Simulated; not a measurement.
# Ag2Bi2Li4Gd2In2Pd4, r2SCAN: a self-consistent calculation at fixed positions

Program: an electronic-structure code (development build), plane waves with its own PAW datasets. The cell is a stack of two films. It was generated, and needn't be a real material.

## Input

Lengths are in Å, energies in eV and positions fractional. Keys for the starting density, mixing and convergence are left out.

```yaml
crystal:
  lattice:
    - [4.603385, -0.012578, -0.013803]
    - [2.312585, -4.138409, -0.050664]
    - [-0.047649, 0.174444, 16.374523]
  atoms:
    - { symbol: Ag, position: [0.002888, 0.763649, 0.14656] }
    - { symbol: Ag, position: [0.329809, 0.11123, 0.384378] }
    - { symbol: Bi, position: [0.332201, 0.106936, 0.20805] }
    - { symbol: Bi, position: [0.672176, 0.420126, 0.444713] }
    - { symbol: Li, position: [0.679542, 0.432113, 0.089137] }
    - { symbol: Li, position: [0.998689, 0.772189, 0.327968] }
    - { symbol: Li, position: [0.344041, 0.081416, 0.027681] }
    - { symbol: Li, position: [0.656363, 0.444617, 0.263848] }
    - { symbol: Gd, position: [0.88365, 0.577446, 0.645472] }
    - { symbol: Gd, position: [0.209864, 0.921779, 0.874497] }
    - { symbol: In, position: [0.202519, 0.927052, 0.52426] }
    - { symbol: In, position: [0.544505, 0.249908, 0.756779] }
    - { symbol: Pd, position: [0.556914, 0.258056, 0.585702] }
    - { symbol: Pd, position: [0.887136, 0.582907, 0.820032] }
    - { symbol: Pd, position: [0.206823, 0.905801, 0.698078] }
    - { symbol: Pd, position: [0.537869, 0.267098, 0.936183] }
kpoints:
  mp_grid: { grid: [5, 4, 2], shift: [0.5, 0.0, 0.5] }
magnetization:
  spin_polarized: false
scf:
  occupations: { method: gaussian, width: 0.0666 }
  lower_state_search: standard
hamiltonian:
  pseudopotentials: { kind: paw }
  xc: r2scan
basis:
  ecutwfc: 500
```

## Result

- Free energy: -98698.1220 eV per cell, -6168.6326 eV per atom (its zero depends on the PAW datasets)
- Valence electrons: 214
- Spin: not polarised

Electrons near each atom are the smooth valence density's integral over a sphere (radii in Å: Ag 1.40, Bi 1.40, Li 1.40, Gd 1.40, In 1.40, Pd 1.40). The spheres may overlap, only waves up to 11 Å⁻¹ are summed, and the values aren't ionic charges.

| Atom | Electrons |
|---|---|
| Ag 1 | 18.06 |
| Ag 2 | 18.22 |
| Bi 3 | 13.01 |
| Bi 4 | 13.16 |
| Li 5 | 2.57 |
| Li 6 | 2.55 |
| Li 7 | 2.97 |
| Li 8 | 2.66 |
| Gd 9 | 16.05 |
| Gd 10 | 15.99 |
| In 11 | 11.74 |
| In 12 | 11.62 |
| Pd 13 | 17.52 |
| Pd 14 | 17.38 |
| Pd 15 | 17.45 |
| Pd 16 | 17.34 |

Long-wave Fourier components of the smooth valence density, as its integral over the cell times exp(-iG·r), in electrons:

| h k l | d, Å | Re | Im |
|---|---|---|---|
| 0 0 1 | 16.372 | -16.2 | 35.9 |
| 0 0 2 | 8.186 | -13.7 | -0.28 |
| 0 0 3 | 5.457 | -19.4 | 5.16 |
| 0 1 0 | 4.131 | 15.8 | -13.1 |
| 0 0 4 | 4.093 | -33.6 | 26.2 |
| 1 1 0 | 4.030 | 0.69 | 2.62 |
| 0 1 -1 | 4.026 | 3.36 | 23.8 |
| 1 0 0 | 4.012 | -9.04 | -17.7 |
| 0 1 1 | 3.986 | -3.46 | 0.69 |
| 1 1 -1 | 3.928 | -4.86 | 5.69 |
| 1 0 1 | 3.902 | -0.22 | 2.40 |
| 1 1 1 | 3.900 | 0.94 | 33.1 |
| 1 0 -1 | 3.892 | 20.3 | -1.23 |
| 0 1 -2 | 3.720 | -21.2 | -24.2 |

This state isn't known to be the ground state.
